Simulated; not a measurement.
# ReDyO6Ba2, LDA +U: a self-consistent calculation at fixed positions

Program: an electronic-structure code (development build), plane waves with its own PAW datasets. The cell is a known structure type with other elements put in, at an estimated volume. It was generated, and needn't be a real material.

## Input

Lengths are in Å, energies in eV and positions fractional. Keys for the starting density, mixing and convergence are left out.

```yaml
crystal:
  lattice:
    - [0.0, 4.24293162, 4.24293162]
    - [4.24293162, 0.0, 4.24293162]
    - [4.24293162, 4.24293162, 0.0]
  symmetry: { detect: false, time_reversal: true }
  atoms:
    - { symbol: Re, position: [0.0, 0.0, 0.0], spin: 2.0 }
    - { symbol: Dy, position: [0.5, 0.5, 0.5], spin: 5.0 }
    - { symbol: O, position: [0.75, 0.25, 0.25] }
    - { symbol: O, position: [0.25, 0.75, 0.25] }
    - { symbol: O, position: [0.25, 0.75, 0.75] }
    - { symbol: O, position: [0.75, 0.25, 0.75] }
    - { symbol: O, position: [0.25, 0.25, 0.75] }
    - { symbol: O, position: [0.75, 0.75, 0.25] }
    - { symbol: Ba, position: [0.25, 0.25, 0.25] }
    - { symbol: Ba, position: [0.75, 0.75, 0.75] }
kpoints:
  mp_grid: { grid: [4, 4, 4], shift: [0.0, 0.0, 0.0] }
magnetization:
  spin_polarized: true
  magnetic_field: 189.36
scf:
  occupations: { method: fermi_dirac }
  lower_state_search: "off"
hamiltonian:
  pseudopotentials: { kind: paw }
  xc: lda
  hubbard: { projectors: atomic, sites: [{ l: f, u: 3.76, j: 0.71, site: 1 }] }
basis:
  ecutwfc: 420
```

## Result

- Free energy: -35898.7225 eV per cell, -3589.8722 eV per atom (its zero depends on the PAW datasets)
- Energy extrapolated to zero smearing: -35898.6456 eV per cell
- Valence electrons: 91
- k-points at the start of the run: 36
- Spin: collinear
- Total spin moment of the cell: about 3.5 μB

Electrons near each atom are the smooth valence density's integral over a sphere (radii in Å: Re 1.40, Dy 1.40, O 0.95, Ba 1.40). The spheres may overlap, only waves up to 11 Å⁻¹ are summed, and the values aren't ionic charges. The spin moments are the program's own, from other spheres that don't overlap.

| Atom | Electrons | Spin moment, μB |
|---|---|---|
| Re 1 | 13.48 | -0.76 |
| Dy 2 | 18.47 | 4.85 |
| O 3 | 5.62 | -0.03 |
| O 4 | 5.62 | -0.03 |
| O 5 | 5.62 | -0.03 |
| O 6 | 5.62 | -0.03 |
| O 7 | 5.62 | -0.03 |
| O 8 | 5.62 | -0.03 |
| Ba 9 | 7.34 | -0.01 |
| Ba 10 | 7.34 | -0.01 |

Eigenvalues of the Hubbard occupation matrices (spin up; spin down):

- Dy 2 4f: 1.00 1.00 1.00 1.00 1.00 1.00 1.00; 0.02 0.02 0.02 0.06 0.06 0.96 0.99

Long-wave Fourier components of the smooth valence density, as its integral over the cell times exp(-iG·r), in electrons:

| h k l | d, Å | Re | Im |
|---|---|---|---|
| 0 0 1 | 4.899 | -4.79 | 0.00 |
| 0 1 0 | 4.899 | -4.79 | 0.00 |
| 1 0 0 | 4.899 | -4.79 | 0.00 |
| 1 1 1 | 4.899 | -4.80 | 0.00 |
| 0 1 1 | 4.243 | 25.4 | 0.00 |
| 1 0 1 | 4.243 | 25.4 | 0.00 |
| 1 1 0 | 4.243 | 25.4 | 0.00 |
| 0 1 -1 | 3.000 | 18.4 | 0.00 |
| 1 0 -1 | 3.000 | 18.4 | 0.00 |
| 1 1 2 | 3.000 | 18.4 | 0.00 |
| 1 2 1 | 3.000 | 18.4 | 0.00 |
| 1 -1 0 | 3.000 | 18.4 | 0.00 |
| 2 1 1 | 3.000 | 18.4 | 0.00 |
| 0 1 2 | 2.559 | -4.39 | 0.00 |

This state isn't known to be the ground state. An open f shell has many self-consistent states, and a run often ends in a higher one.
